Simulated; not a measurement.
# Y2Au2In8, LDA: a self-consistent calculation at fixed positions

Program: an electronic-structure code (development build), plane waves with its own PAW datasets. The cell is a known structure type with other elements put in, at an estimated volume. It was generated, and needn't be a real material.

## Input

Lengths are in Å, energies in eV and positions fractional. Keys for the starting density, mixing and convergence are left out.

```yaml
crystal:
  lattice:
    - [4.514778, 0.0, 0.0]
    - [2.257389, -8.350282, 0.0]
    - [0.0, 0.0, -7.393537]
  atoms:
    - { symbol: "Y", position: [0.37429, 0.25142, 0.75] }
    - { symbol: "Y", position: [0.62571, 0.74858, 0.25] }
    - { symbol: Au, position: [0.72518, 0.54964, 0.75] }
    - { symbol: Au, position: [0.27482, 0.45036, 0.25] }
    - { symbol: In, position: [0.17947, 0.64106, 0.95079] }
    - { symbol: In, position: [0.82053, 0.35894, 0.45079] }
    - { symbol: In, position: [0.82053, 0.35894, 0.04921] }
    - { symbol: In, position: [0.17947, 0.64106, 0.54921] }
    - { symbol: In, position: [0.5635, 0.873, 0.75] }
    - { symbol: In, position: [0.4365, 0.127, 0.25] }
    - { symbol: In, position: [0.0, 0.0, 0.0] }
    - { symbol: In, position: [0.0, 0.0, 0.5] }
kpoints:
  mp_grid: { grid: [4, 2, 3], shift: [0.0, 0.0, 0.0] }
magnetization:
  spin_polarized: false
scf:
  occupations: { method: cold, width: 0.1486 }
  lower_state_search: "off"
hamiltonian:
  pseudopotentials: { kind: paw }
  xc: lda
basis:
  ecutwfc: 420
```

## Result

- Free energy: -76882.7763 eV per cell, -6406.8980 eV per atom (its zero depends on the PAW datasets)
- Energy extrapolated to zero smearing: -76882.7721 eV per cell
- Valence electrons: 164
- k-points at the start of the run: 12
- Spin: not polarised

Electrons near each atom are the smooth valence density's integral over a sphere (radii in Å: Y 1.40, Au 1.40, In 1.40). The spheres may overlap, only waves up to 11 Å⁻¹ are summed, and the values aren't ionic charges.

| Atom | Electrons |
|---|---|
| Y 1 | 8.80 |
| Y 2 | 8.80 |
| Au 3 | 18.04 |
| Au 4 | 18.04 |
| In 5 | 11.62 |
| In 6 | 11.62 |
| In 7 | 11.62 |
| In 8 | 11.62 |
| In 9 | 11.55 |
| In 10 | 11.55 |
| In 11 | 11.49 |
| In 12 | 11.49 |

Long-wave Fourier components of the smooth valence density, as its integral over the cell times exp(-iG·r), in electrons:

| h k l | d, Å | Re | Im |
|---|---|---|---|
| 0 1 0 | 8.350 | -23.5 | 0.00 |
| 0 1 1 | 5.535 | -18.8 | 0.00 |
| 0 1 -1 | 5.535 | 18.8 | 0.00 |
| 1 0 0 | 4.358 | 3.37 | 0.00 |
| 1 1 0 | 4.358 | 3.38 | 0.00 |
| 0 2 0 | 4.175 | 20.7 | 0.00 |
| 1 0 1 | 3.755 | -15.2 | 0.00 |
| 1 0 -1 | 3.755 | 15.2 | 0.00 |
| 1 1 1 | 3.755 | 15.3 | 0.00 |
| 1 1 -1 | 3.755 | -15.3 | 0.00 |
| 0 0 2 | 3.697 | -11.3 | 0.00 |
| 0 2 1 | 3.635 | 8.48 | 0.00 |
| 0 2 -1 | 3.635 | -8.48 | 0.00 |
| 1 2 0 | 3.506 | -1.83 | 0.00 |

This state isn't known to be the ground state.
